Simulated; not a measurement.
# Sn4Sr2Tl2, a composed functional: a self-consistent calculation at fixed positions

Program: an electronic-structure code (development build), plane waves with its own PAW datasets. The cell is a known structure type with other elements put in, at an estimated volume. It was generated, and needn't be a real material.

## Input

Lengths are in Å, energies in eV and positions fractional. Keys for the starting density, mixing and convergence are left out.

```yaml
crystal:
  lattice:
    - [4.894707, 0.0, 0.0]
    - [2.447353, -10.469531, 0.0]
    - [0.0, 0.0, -4.841154]
  atoms:
    - { symbol: Sn, position: [0.042, 0.916, 0.75] }
    - { symbol: Sn, position: [0.958, 0.084, 0.25] }
    - { symbol: Sr, position: [0.391, 0.218, 0.75] }
    - { symbol: Sr, position: [0.609, 0.782, 0.25] }
    - { symbol: Sn, position: [0.751, 0.498, 0.75] }
    - { symbol: Sn, position: [0.249, 0.502, 0.25] }
    - { symbol: Tl, position: [0.174, 0.652, 0.75] }
    - { symbol: Tl, position: [0.826, 0.348, 0.25] }
kpoints:
  mp_grid: { grid: [4, 2, 4], shift: [0.5, 0.5, 0.0] }
magnetization:
  spin_polarized: false
scf:
  occupations: { method: fermi_dirac }
  lower_state_search: "off"
hamiltonian:
  pseudopotentials: { kind: paw }
  xc: { exchange: { rpbe: 0.25, pbe: 0.75 }, correlation: lda }
basis:
  ecutwfc: 420
```

## Result

- Free energy: -54598.5893 eV per cell, -6824.8237 eV per atom (its zero depends on the PAW datasets)
- Energy extrapolated to zero smearing: -54598.5210 eV per cell
- Valence electrons: 102
- k-points at the start of the run: 12
- Spin: not polarised

Electrons near each atom are the smooth valence density's integral over a sphere (radii in Å: Sn 1.40, Sr 1.40, Tl 1.40). The spheres may overlap, only waves up to 11 Å⁻¹ are summed, and the values aren't ionic charges.

| Atom | Electrons |
|---|---|
| Sn 1 | 12.30 |
| Sn 2 | 12.30 |
| Sr 3 | 7.98 |
| Sr 4 | 7.98 |
| Sn 5 | 12.34 |
| Sn 6 | 12.34 |
| Tl 7 | 11.54 |
| Tl 8 | 11.54 |

Long-wave Fourier components of the smooth valence density, as its integral over the cell times exp(-iG·r), in electrons:

| h k l | d, Å | Re | Im |
|---|---|---|---|
| 0 1 0 | 10.470 | -14.0 | 0.00 |
| 0 2 0 | 5.235 | 13.9 | 0.00 |
| 1 0 0 | 4.766 | 19.9 | 0.00 |
| 1 1 0 | 4.766 | 19.9 | 0.00 |
| 0 1 1 | 4.394 | -13.3 | 0.00 |
| 0 1 -1 | 4.394 | 13.3 | 0.00 |
| 1 2 0 | 4.008 | 1.70 | 0.00 |
| 1 -1 0 | 4.008 | 1.68 | 0.00 |
| 0 2 1 | 3.554 | 2.84 | 0.00 |
| 0 2 -1 | 3.554 | -2.84 | 0.00 |
| 0 3 0 | 3.490 | -9.21 | 0.00 |
| 1 0 1 | 3.396 | 7.14 | 0.00 |
| 1 0 -1 | 3.396 | -7.14 | 0.00 |
| 1 1 1 | 3.396 | -7.13 | 0.00 |

This state isn't known to be the ground state.
